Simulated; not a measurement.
# Ga4O6, a composed functional: a self-consistent calculation at fixed positions

Program: an electronic-structure code (development build), plane waves with its own PAW datasets. The cell matches entry 2300735 of the Crystallography Open Database, at 1.000 times its volume per atom.

## Input

Lengths are in Å, energies in eV and positions fractional. Keys for the starting density, mixing and convergence are left out.

```yaml
crystal:
  lattice:
    - [2.50005857, 1.4434097, 4.50091152]
    - [-2.50005857, 1.4434097, 4.50091152]
    - [0.0, -2.88680939, 4.50091152]
  atoms:
    - { symbol: Ga, position: [0.35596, 0.35596, 0.35596] }
    - { symbol: Ga, position: [0.14404, 0.14404, 0.14404] }
    - { symbol: Ga, position: [0.64404, 0.64404, 0.64404] }
    - { symbol: Ga, position: [0.85596, 0.85596, 0.85596] }
    - { symbol: O, position: [0.5526, 0.9474, 0.25] }
    - { symbol: O, position: [0.25, 0.5526, 0.9474] }
    - { symbol: O, position: [0.9474, 0.25, 0.5526] }
    - { symbol: O, position: [0.4474, 0.0526, 0.75] }
    - { symbol: O, position: [0.75, 0.4474, 0.0526] }
    - { symbol: O, position: [0.0526, 0.75, 0.4474] }
kpoints:
  mp_grid: { grid: [5, 5, 5], shift: [0.0, 0.0, 0.0] }
magnetization:
  spin_polarized: false
scf:
  occupations: { method: fermi_dirac }
  lower_state_search: "off"
hamiltonian:
  pseudopotentials: { kind: paw }
  xc: { exchange: { pbe: 0.43, rpbe: 0.57 }, correlation: vwn5 }
basis:
  ecutwfc: 420
```

## Result

- Free energy: -18744.2421 eV per cell, -1874.4242 eV per atom (its zero depends on the PAW datasets)
- Energy extrapolated to zero smearing: -18744.2421 eV per cell
- Valence electrons: 88
- k-points at the start of the run: 19
- Spin: not polarised

Electrons near each atom are the smooth valence density's integral over a sphere (radii in Å: Ga 1.40, O 0.95). The spheres may overlap, only waves up to 11 Å⁻¹ are summed, and the values aren't ionic charges.

| Atom | Electrons |
|---|---|
| Ga 1 | 12.86 |
| Ga 2 | 12.86 |
| Ga 3 | 12.86 |
| Ga 4 | 12.86 |
| O 5 | 5.83 |
| O 6 | 5.83 |
| O 7 | 5.83 |
| O 8 | 5.83 |
| O 9 | 5.83 |
| O 10 | 5.83 |

Long-wave Fourier components of the smooth valence density, as its integral over the cell times exp(-iG·r), in electrons:

| h k l | d, Å | Re | Im |
|---|---|---|---|
| 0 1 1 | 3.645 | -12.8 | 0.00 |
| 1 0 1 | 3.645 | -12.8 | 0.00 |
| 1 1 0 | 3.645 | -12.8 | 0.00 |
| 1 1 2 | 2.662 | -27.0 | 0.00 |
| 1 2 1 | 2.662 | -27.0 | 0.00 |
| 2 1 1 | 2.662 | -27.0 | 0.00 |
| 0 1 -1 | 2.500 | 21.1 | 0.00 |
| 1 0 -1 | 2.500 | 21.1 | 0.00 |
| 1 -1 0 | 2.500 | 21.1 | 0.00 |
| 2 2 2 | 2.251 | -1.30 | 0.00 |
| 0 1 2 | 2.186 | -17.4 | 0.00 |
| 0 2 1 | 2.186 | 17.4 | 0.00 |
| 1 0 2 | 2.186 | 17.4 | 0.00 |
| 2 0 1 | 2.186 | -17.4 | 0.00 |

This state isn't known to be the ground state.
